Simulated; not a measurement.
# B6Pt18Na6, a composed functional: a self-consistent calculation at fixed positions

Program: an electronic-structure code (development build), plane waves with its own PAW datasets. The cell is a slab in vacuum. It was generated, and needn't be a real material.

## Input

Lengths are in Å, energies in eV and positions fractional. Keys for the starting density, mixing and convergence are left out.

```yaml
crystal:
  lattice:
    - [5.476899, 0.0, 0.0]
    - [0.002335, 5.514247, 0.0]
    - [0.0, 0.0, 24.055943]
  atoms:
    - { symbol: B, position: [0.481703, 0.386539, 0.035531] }
    - { symbol: B, position: [0.479159, 0.910137, 0.245581] }
    - { symbol: B, position: [0.484341, 0.355735, 0.436965] }
    - { symbol: B, position: [0.501776, 0.90899, 0.102525] }
    - { symbol: B, position: [0.524281, 0.423738, 0.304899] }
    - { symbol: B, position: [0.481028, 0.947683, 0.500674] }
    - { symbol: Pt, position: [0.187254, 0.680024, 0.068035] }
    - { symbol: Pt, position: [0.247912, 0.212581, 0.267681] }
    - { symbol: Pt, position: [0.208131, 0.643424, 0.464399] }
    - { symbol: Pt, position: [0.243404, 0.903561, 0.171611] }
    - { symbol: Pt, position: [0.239594, 0.386343, 0.37144] }
    - { symbol: Pt, position: [0.215753, 0.873221, 0.566767] }
    - { symbol: Pt, position: [0.22124, 0.164771, 0.060376] }
    - { symbol: Pt, position: [0.230728, 0.65498, 0.278937] }
    - { symbol: Pt, position: [0.232648, 0.134475, 0.45754] }
    - { symbol: Pt, position: [0.785481, 0.139276, 0.074156] }
    - { symbol: Pt, position: [0.716835, 0.687594, 0.259042] }
    - { symbol: Pt, position: [0.726076, 0.12468, 0.463154] }
    - { symbol: Pt, position: [0.746274, 0.907575, 0.168877] }
    - { symbol: Pt, position: [0.758532, 0.414072, 0.365606] }
    - { symbol: Pt, position: [0.732346, 0.900134, 0.57572] }
    - { symbol: Pt, position: [0.762331, 0.630295, 0.066637] }
    - { symbol: Pt, position: [0.742354, 0.181519, 0.266094] }
    - { symbol: Pt, position: [0.75547, 0.685805, 0.458362] }
    - { symbol: Na, position: [0.990874, 0.378513, 0.159147] }
    - { symbol: Na, position: [0.958218, 0.902745, 0.367578] }
    - { symbol: Na, position: [0.986718, 0.40329, 0.562593] }
    - { symbol: Na, position: [0.509936, 0.429794, 0.167166] }
    - { symbol: Na, position: [0.452921, 0.896988, 0.373556] }
    - { symbol: Na, position: [0.495677, 0.415855, 0.570308] }
kpoints:
  mp_grid: { grid: [4, 3, 1], shift: [0.0, 0.0, 0.0] }
magnetization:
  spin_polarized: false
scf:
  occupations: { method: fermi_dirac }
  lower_state_search: "off"
hamiltonian:
  pseudopotentials: { kind: paw }
  xc: { exchange: r2scan, correlation: pbe }
basis:
  ecutwfc: 500
```

## Result

- Free energy: -235499.2814 eV per cell, -7849.9760 eV per atom (its zero depends on the PAW datasets)
- Energy extrapolated to zero smearing: -235499.1287 eV per cell
- Valence electrons: 396
- k-points at the start of the run: 7
- Spin: not polarised

Electrons near each atom are the smooth valence density's integral over a sphere (radii in Å: B 1.15, Pt 1.40, Na 1.40). The spheres may overlap, only waves up to 11 Å⁻¹ are summed, and the values aren't ionic charges.

| Atom | Electrons |
|---|---|
| B 1 | 2.78 |
| B 2 | 3.75 |
| B 3 | 3.66 |
| B 4 | 3.12 |
| B 5 | 3.73 |
| B 6 | 3.48 |
| Pt 7 | 17.14 |
| Pt 8 | 17.32 |
| Pt 9 | 17.18 |
| Pt 10 | 17.11 |
| Pt 11 | 17.42 |
| Pt 12 | 16.98 |
| Pt 13 | 17.25 |
| Pt 14 | 17.31 |
| Pt 15 | 17.58 |
| Pt 16 | 17.25 |
| Pt 17 | 17.56 |
| Pt 18 | 17.62 |
| Pt 19 | 17.31 |
| Pt 20 | 17.30 |
| Pt 21 | 16.92 |
| Pt 22 | 17.22 |
| Pt 23 | 17.30 |
| Pt 24 | 17.25 |
| Na 25 | 8.51 |
| Na 26 | 8.53 |
| Na 27 | 8.33 |
| Na 28 | 8.42 |
| Na 29 | 8.53 |
| Na 30 | 8.28 |

Long-wave Fourier components of the smooth valence density, as its integral over the cell times exp(-iG·r), in electrons:

| h k l | d, Å | Re | Im |
|---|---|---|---|
| 0 0 1 | 24.056 | -72.0 | -190 |
| 0 0 2 | 12.028 | 45.9 | -36.7 |
| 0 0 3 | 8.019 | -31.9 | -30.3 |
| 0 0 4 | 6.014 | 9.81 | -51.3 |
| 0 1 0 | 5.514 | 13.1 | 12.2 |
| 1 0 0 | 5.477 | 5.08 | 1.92 |
| 0 1 1 | 5.375 | -4.80 | 0.72 |
| 0 1 -1 | 5.375 | 5.76 | -8.65 |
| 1 0 1 | 5.340 | 8.35 | 4.52 |
| 1 0 -1 | 5.340 | 5.56 | 1.97 |
| 0 1 2 | 5.013 | 32.1 | -25.3 |
| 0 1 -2 | 5.013 | -16.8 | 37.7 |
| 1 0 2 | 4.984 | 21.4 | -10.7 |
| 1 0 -2 | 4.984 | 4.01 | 2.66 |

This state isn't known to be the ground state.
